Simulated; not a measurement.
# F3Lu, a composed functional: a self-consistent calculation at fixed positions

Program: an electronic-structure code (development build), plane waves with its own PAW datasets. The cell is a known structure type with other elements put in, at an estimated volume. It was generated, and needn't be a real material.

## Input

Lengths are in Å, energies in eV and positions fractional. Keys for the starting density, mixing and convergence are left out.

```yaml
crystal:
  lattice:
    - [3.926227, 0.0, 0.0]
    - [0.0, 3.926227, 0.0]
    - [0.0, 0.0, 3.926227]
  atoms:
    - { symbol: F, position: [0.0, 0.5, 0.5] }
    - { symbol: F, position: [0.5, 0.0, 0.5] }
    - { symbol: F, position: [0.5, 0.5, 0.0] }
    - { symbol: Lu, position: [0.0, 0.0, 0.0] }
kpoints:
  mp_grid: { grid: [5, 5, 5], shift: [0.5, 0.5, 0.5] }
magnetization:
  spin_polarized: false
scf:
  occupations: { method: fermi_dirac }
  lower_state_search: "off"
hamiltonian:
  pseudopotentials: { kind: paw }
  xc: { exchange: r2scan, correlation: pbesol }
basis:
  ecutwfc: 500
```

## Result

- Free energy: -17193.5327 eV per cell, -4298.3832 eV per atom (its zero depends on the PAW datasets)
- Energy extrapolated to zero smearing: -17193.5327 eV per cell
- Valence electrons: 46
- k-points at the start of the run: 10
- Spin: not polarised

Electrons near each atom are the smooth valence density's integral over a sphere (radii in Å: F 0.96, Lu 1.40). The spheres may overlap, only waves up to 11 Å⁻¹ are summed, and the values aren't ionic charges.

| Atom | Electrons |
|---|---|
| F 1 | 6.68 |
| F 2 | 6.68 |
| F 3 | 6.68 |
| Lu 4 | 22.20 |

Long-wave Fourier components of the smooth valence density, as the integral over the cell of the density times exp(-iG·r), in electrons:

| h k l | d, Å | Re | Im |
|---|---|---|---|
| 0 0 1 | 3.926 | 12.9 | 0.00 |
| 0 1 0 | 3.926 | 12.9 | 0.00 |
| 1 0 0 | 3.926 | 12.9 | 0.00 |
| 0 1 1 | 2.776 | 11.1 | 0.00 |
| 0 1 -1 | 2.776 | 11.1 | 0.00 |
| 1 0 1 | 2.776 | 11.1 | 0.00 |
| 1 0 -1 | 2.776 | 11.1 | 0.00 |
| 1 1 0 | 2.776 | 11.1 | 0.00 |
| 1 -1 0 | 2.776 | 11.1 | 0.00 |
| 1 1 1 | 2.267 | 27.8 | 0.00 |
| 1 1 -1 | 2.267 | 27.8 | 0.00 |
| 1 -1 1 | 2.267 | 27.8 | 0.00 |
| 1 -1 -1 | 2.267 | 27.8 | 0.00 |
| 0 0 2 | 1.963 | 24.1 | 0.00 |

This state isn't known to be the ground state.
